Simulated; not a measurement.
# WSr2O6Co, a composed functional: a self-consistent calculation at fixed positions

Program: an electronic-structure code (development build), plane waves with its own PAW datasets. The cell is disordered. It was generated, and needn't be a real material.

## Input

Lengths are in Å, energies in eV and positions fractional. Keys for the starting density, mixing and convergence are left out.

```yaml
crystal:
  lattice:
    - [4.804001, 0.010224, -0.383698]
    - [-0.326655, 5.18199, 0.446223]
    - [1.041804, -0.03555, 4.983762]
  atoms:
    - { symbol: W, position: [0.73658, 0.447263, 0.724031] }
    - { symbol: Sr, position: [0.370324, 0.807569, 0.002574] }
    - { symbol: Sr, position: [0.873166, 0.14583, 0.211639] }
    - { symbol: O, position: [0.08415, 0.212701, 0.610591] }
    - { symbol: O, position: [0.391435, 0.158323, 0.682041] }
    - { symbol: O, position: [0.320264, 0.34215, 0.987254] }
    - { symbol: O, position: [0.392203, 0.014225, 0.408724] }
    - { symbol: O, position: [0.027781, 0.905117, 0.705193] }
    - { symbol: O, position: [0.622531, 0.836165, 0.553921] }
    - { symbol: Co, position: [0.398568, 0.403539, 0.365839] }
kpoints:
  mp_grid: { grid: [4, 4, 4], shift: [0.0, 0.5, 0.5] }
magnetization:
  spin_polarized: false
scf:
  occupations: { method: fermi_dirac }
  lower_state_search: "off"
hamiltonian:
  pseudopotentials: { kind: paw }
  xc: { exchange: r2scan, correlation: pbe }
basis:
  ecutwfc: 500
```

## Result

- Free energy: -26028.0218 eV per cell, -2602.8022 eV per atom (its zero depends on the PAW datasets)
- Energy extrapolated to zero smearing: -26027.9176 eV per cell
- Valence electrons: 87
- k-points at the start of the run: 32
- Spin: not polarised

Electrons near each atom are the smooth valence density's integral over a sphere (radii in Å: W 1.40, Sr 1.40, O 0.95, Co 1.39). The spheres may overlap, only waves up to 11 Å⁻¹ are summed, and the values aren't ionic charges.

| Atom | Electrons |
|---|---|
| W 1 | 12.21 |
| Sr 2 | 8.30 |
| Sr 3 | 8.27 |
| O 4 | 5.71 |
| O 5 | 5.69 |
| O 6 | 5.67 |
| O 7 | 5.67 |
| O 8 | 5.56 |
| O 9 | 5.58 |
| Co 10 | 17.02 |

Long-wave Fourier components of the smooth valence density, as its integral over the cell times exp(-iG·r), in electrons:

| h k l | d, Å | Re | Im |
|---|---|---|---|
| 0 1 0 | 5.186 | -1.92 | -18.2 |
| 0 0 1 | 5.037 | -14.9 | 5.09 |
| 1 0 0 | 4.767 | -17.2 | -9.74 |
| 0 1 1 | 3.753 | -5.38 | 8.57 |
| 1 0 1 | 3.714 | -2.33 | 7.31 |
| 1 -1 0 | 3.651 | 15.3 | -2.87 |
| 0 1 -1 | 3.488 | 4.13 | 4.30 |
| 1 1 0 | 3.384 | 3.01 | -1.20 |
| 1 0 -1 | 3.256 | 13.3 | -9.08 |
| 1 -1 1 | 3.027 | 3.67 | 0.28 |
| 1 1 1 | 3.012 | 19.3 | -7.10 |
| 1 -1 -1 | 2.890 | -22.3 | 5.54 |
| 1 1 -1 | 2.642 | -6.72 | 2.30 |
| 0 2 0 | 2.593 | 1.83 | 18.6 |

This state isn't known to be the ground state.
